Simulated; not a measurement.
# CsSbF6S4Si2, r2SCAN: a self-consistent calculation at fixed positions

Program: an electronic-structure code (development build), plane waves with its own PAW datasets. The cell is a stack of two films. It was generated, and needn't be a real material.

## Input

Lengths are in Å, energies in eV and positions fractional. Keys for the starting density, mixing and convergence are left out.

```yaml
crystal:
  lattice:
    - [5.354541, -0.036303, -0.021917]
    - [-0.300647, 5.270235, -0.016643]
    - [-0.041598, -0.033726, 10.393315]
  atoms:
    - { symbol: Cs, position: [0.093221, 0.25951, 0.183972] }
    - { symbol: Sb, position: [0.534694, 0.702829, 0.430987] }
    - { symbol: F, position: [0.745772, 0.006706, 0.395099] }
    - { symbol: F, position: [0.533096, 0.987769, 0.073086] }
    - { symbol: F, position: [0.906124, 0.729417, 0.034251] }
    - { symbol: F, position: [0.33095, 0.423893, 0.476957] }
    - { symbol: F, position: [0.644886, 0.546592, 0.295644] }
    - { symbol: F, position: [0.277824, 0.81992, 0.33436] }
    - { symbol: S, position: [0.007982, 0.143884, 0.66825] }
    - { symbol: S, position: [0.525326, 0.15893, 0.884448] }
    - { symbol: S, position: [0.499236, 0.683086, 0.670868] }
    - { symbol: S, position: [0.979789, 0.65293, 0.891157] }
    - { symbol: Si, position: [0.74653, 0.905326, 0.779319] }
    - { symbol: Si, position: [0.249785, 0.91554, 0.561473] }
kpoints:
  mp_grid: { grid: [4, 4, 2], shift: [0.0, 0.5, 0.0] }
magnetization:
  spin_polarized: false
scf:
  occupations: { method: fermi_dirac }
  lower_state_search: "off"
hamiltonian:
  pseudopotentials: { kind: paw }
  xc: r2scan
basis:
  ecutwfc: 500
```

## Result

- Free energy: -21941.8031 eV per cell, -1567.2716 eV per atom (its zero depends on the PAW datasets)
- Energy extrapolated to zero smearing: -21941.6964 eV per cell
- Valence electrons: 98
- k-points at the start of the run: 16
- Spin: not polarised

Electrons near each atom are the smooth valence density's integral over a sphere (radii in Å: Cs 1.40, Sb 1.40, F 0.96, S 1.32, Si 1.40). The spheres may overlap, only waves up to 11 Å⁻¹ are summed, and the values aren't ionic charges.

| Atom | Electrons |
|---|---|
| Cs 1 | 6.68 |
| Sb 2 | 14.59 |
| F 3 | 6.75 |
| F 4 | 6.60 |
| F 5 | 6.80 |
| F 6 | 6.82 |
| F 7 | 6.85 |
| F 8 | 6.83 |
| S 9 | 5.46 |
| S 10 | 5.17 |
| S 11 | 5.67 |
| S 12 | 5.95 |
| Si 13 | 4.07 |
| Si 14 | 3.56 |

Long-wave Fourier components of the smooth valence density, as its integral over the cell times exp(-iG·r), in electrons:

| h k l | d, Å | Re | Im |
|---|---|---|---|
| 0 0 1 | 10.393 | -13.7 | -13.7 |
| 1 0 0 | 5.344 | -16.5 | 4.80 |
| 0 1 0 | 5.268 | 4.48 | 19.9 |
| 0 0 2 | 5.196 | 8.78 | 14.5 |
| 1 0 -1 | 4.769 | 16.2 | -0.23 |
| 1 0 1 | 4.736 | 16.5 | 14.0 |
| 0 1 -1 | 4.712 | 1.27 | -9.73 |
| 0 1 1 | 4.686 | 12.0 | -4.23 |
| 1 -1 0 | 3.877 | 7.52 | 13.9 |
| 1 0 -2 | 3.741 | -1.36 | 11.2 |
| 0 1 -2 | 3.712 | 11.9 | 12.0 |
| 1 0 2 | 3.710 | -12.3 | -11.6 |
| 0 1 2 | 3.687 | -11.0 | 3.34 |
| 1 1 0 | 3.637 | -4.32 | -5.85 |

This state isn't known to be the ground state.
